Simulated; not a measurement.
# Ho2Si4Pt4, PBE: a self-consistent calculation at fixed positions

Program: an electronic-structure code (development build), plane waves with its own PAW datasets. The cell matches entry 1538214 of the Crystallography Open Database, at 1.020 times its volume per atom.

## Input

Lengths are in Å, energies in eV and positions fractional. Keys for the starting density, mixing and convergence are left out.

```yaml
crystal:
  lattice:
    - [-2.0867426, 2.0867426, 4.94666977]
    - [4.1734852, -4.1734852, 9.89333955]
    - [2.0867426, 2.0867426, -4.94666977]
  atoms:
    - { symbol: Ho, position: [0.0, 0.0, 0.0], spin: 4.0 }
    - { symbol: Ho, position: [0.0, 0.5, 0.0], spin: 4.0 }
    - { symbol: Si, position: [0.375, 0.1875, 0.0], spin: 0.0 }
    - { symbol: Si, position: [0.375, 0.6875, 0.0], spin: 0.0 }
    - { symbol: Si, position: [0.625, 0.3125, 0.0], spin: 0.0 }
    - { symbol: Si, position: [0.625, 0.8125, 0.0], spin: 0.0 }
    - { symbol: Pt, position: [0.75, 0.125, 0.5], spin: 0.0 }
    - { symbol: Pt, position: [0.75, 0.625, 0.5], spin: 0.0 }
    - { symbol: Pt, position: [0.25, 0.375, 0.5], spin: 0.0 }
    - { symbol: Pt, position: [0.25, 0.875, 0.5], spin: 0.0 }
kpoints:
  mp_grid: { grid: [5, 3, 6], shift: [0.5, 0.5, 0.5] }
magnetization:
  spin_polarized: true
scf:
  occupations: { method: fermi_dirac }
hamiltonian:
  pseudopotentials: { kind: paw }
  xc: pbe
basis:
  ecutwfc: 420
```

## Result

- Free energy: -75283.7444 eV per cell, -7528.3744 eV per atom (its zero depends on the PAW datasets)
- Energy extrapolated to zero smearing: -75283.5855 eV per cell
- Valence electrons: 130
- k-points at the start of the run: 45
- Spin: collinear
- Total spin moment of the cell: about 7.2 μB

Electrons near each atom are the smooth valence density's integral over a sphere (radii in Å: Ho 1.40, Si 1.40, Pt 1.40). The spheres may overlap, only waves up to 11 Å⁻¹ are summed, and the values aren't ionic charges. The spin moments are the program's own, from other spheres that don't overlap.

| Atom | Electrons | Spin moment, μB |
|---|---|---|
| Ho 1 | 18.85 | 3.58 |
| Ho 2 | 18.85 | 3.58 |
| Si 3 | 3.85 | 0.00 |
| Si 4 | 3.85 | 0.00 |
| Si 5 | 3.85 | 0.00 |
| Si 6 | 3.85 | 0.00 |
| Pt 7 | 17.28 | 0.01 |
| Pt 8 | 17.28 | 0.01 |
| Pt 9 | 17.28 | 0.01 |
| Pt 10 | 17.28 | 0.01 |

Long-wave Fourier components of the smooth valence density, as its integral over the cell times exp(-iG·r), in electrons:

| h k l | d, Å | Re | Im |
|---|---|---|---|
| 1 2 -1 | 4.947 | -24.4 | 0.00 |
| 0 2 0 | 3.845 | 26.0 | 0.00 |
| 0 2 -1 | 3.845 | 26.0 | 0.00 |
| 1 0 0 | 3.845 | 26.0 | 0.00 |
| 1 0 -1 | 3.845 | 26.0 | 0.00 |
| 0 0 1 | 2.951 | -12.1 | 0.00 |
| 1 -2 0 | 2.951 | -12.1 | 0.00 |
| 1 4 -1 | 2.587 | 25.9 | 0.00 |
| 1 4 -2 | 2.587 | 25.9 | 0.00 |
| 2 2 -1 | 2.587 | 25.9 | 0.00 |
| 2 2 -2 | 2.587 | 25.9 | 0.00 |
| 0 4 -1 | 2.534 | 59.9 | 0.00 |
| 1 2 0 | 2.534 | 59.9 | 0.00 |
| 1 2 -2 | 2.534 | 59.9 | 0.00 |

This state isn't known to be the ground state. An open f shell has many self-consistent states, and a run often ends in a higher one.
